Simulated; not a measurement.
# B2HgN2S2, r2SCAN with spin-orbit coupling: a self-consistent calculation at fixed positions

Program: an electronic-structure code (development build), plane waves with its own PAW datasets. The cell is a known structure type with other elements put in, then strained and with its atoms displaced. It was generated, and needn't be a real material.

## Input

Lengths are in Å, energies in eV and positions fractional. Keys for the starting density, mixing and convergence are left out.

```yaml
crystal:
  lattice:
    - [-0.051339, 4.07694, -0.074689]
    - [5.28845, -2.107553, 0.049356]
    - [0.558834, 0.110881, -6.29017]
  atoms:
    - { symbol: B, position: [0.251583, 0.515942, 0.77873] }
    - { symbol: B, position: [0.756161, 0.493604, 0.218436] }
    - { symbol: Hg, position: [0.995832, 0.004331, 0.006537] }
    - { symbol: "N", position: [0.367821, 0.721898, 0.836311] }
    - { symbol: "N", position: [0.628754, 0.27468, 0.163803] }
    - { symbol: S, position: [0.119433, 0.25194, 0.678813] }
    - { symbol: S, position: [0.872423, 0.745988, 0.326256] }
kpoints:
  mp_grid: { grid: [5, 4, 3], shift: [0.0, 0.0, 0.5] }
magnetization:
  noncollinear: true
  spin_orbit: true
scf:
  occupations: { method: fermi_dirac, width: 0.0223 }
hamiltonian:
  pseudopotentials: { kind: paw_fr }
  xc: r2scan
basis:
  ecutwfc: 500
```

## Result

- Free energy: -16690.7802 eV per cell, -2384.3972 eV per atom (its zero depends on the PAW datasets)
- Energy extrapolated to zero smearing: -16690.7746 eV per cell
- Valence electrons: 48
- k-points at the start of the run: 31
- Spin: spinor wavefunctions, with every site's spin moment under 0.01 μB

Electrons near each atom are the smooth valence density's integral over a sphere (radii in Å: B 1.15, Hg 1.40, N 1.02, S 1.32). The spheres may overlap, only waves up to 11 Å⁻¹ are summed, and the values aren't ionic charges.

| Atom | Electrons |
|---|---|
| B 1 | 4.73 |
| B 2 | 4.53 |
| Hg 3 | 18.54 |
| N 4 | 5.09 |
| N 5 | 5.00 |
| S 6 | 5.68 |
| S 7 | 5.74 |

Long-wave Fourier components of the smooth valence density, as its integral over the cell times exp(-iG·r), in electrons:

| h k l | d, Å | Re | Im |
|---|---|---|---|
| 0 0 1 | 6.288 | 18.9 | -0.62 |
| 0 1 0 | 5.242 | 10.7 | -0.32 |
| 0 1 1 | 4.210 | 13.6 | -1.17 |
| 0 1 -1 | 3.864 | 14.0 | 0.17 |
| 1 -1 0 | 3.835 | 14.2 | 0.89 |
| 1 0 0 | 3.761 | 13.9 | 0.42 |
| 1 0 1 | 3.325 | 20.4 | -0.24 |
| 1 -1 1 | 3.278 | -2.69 | 0.10 |
| 1 -1 -1 | 3.269 | 20.9 | 1.36 |
| 0 0 2 | 3.144 | 3.44 | -0.95 |
| 1 0 -1 | 3.138 | -2.19 | 0.66 |
| 0 1 2 | 2.806 | 5.30 | -1.34 |
| 1 -2 0 | 2.691 | 13.9 | 0.81 |
| 0 2 0 | 2.621 | 3.40 | -0.94 |

A later search on this cell and these settings reached a lower state, so the state above isn't the ground state.
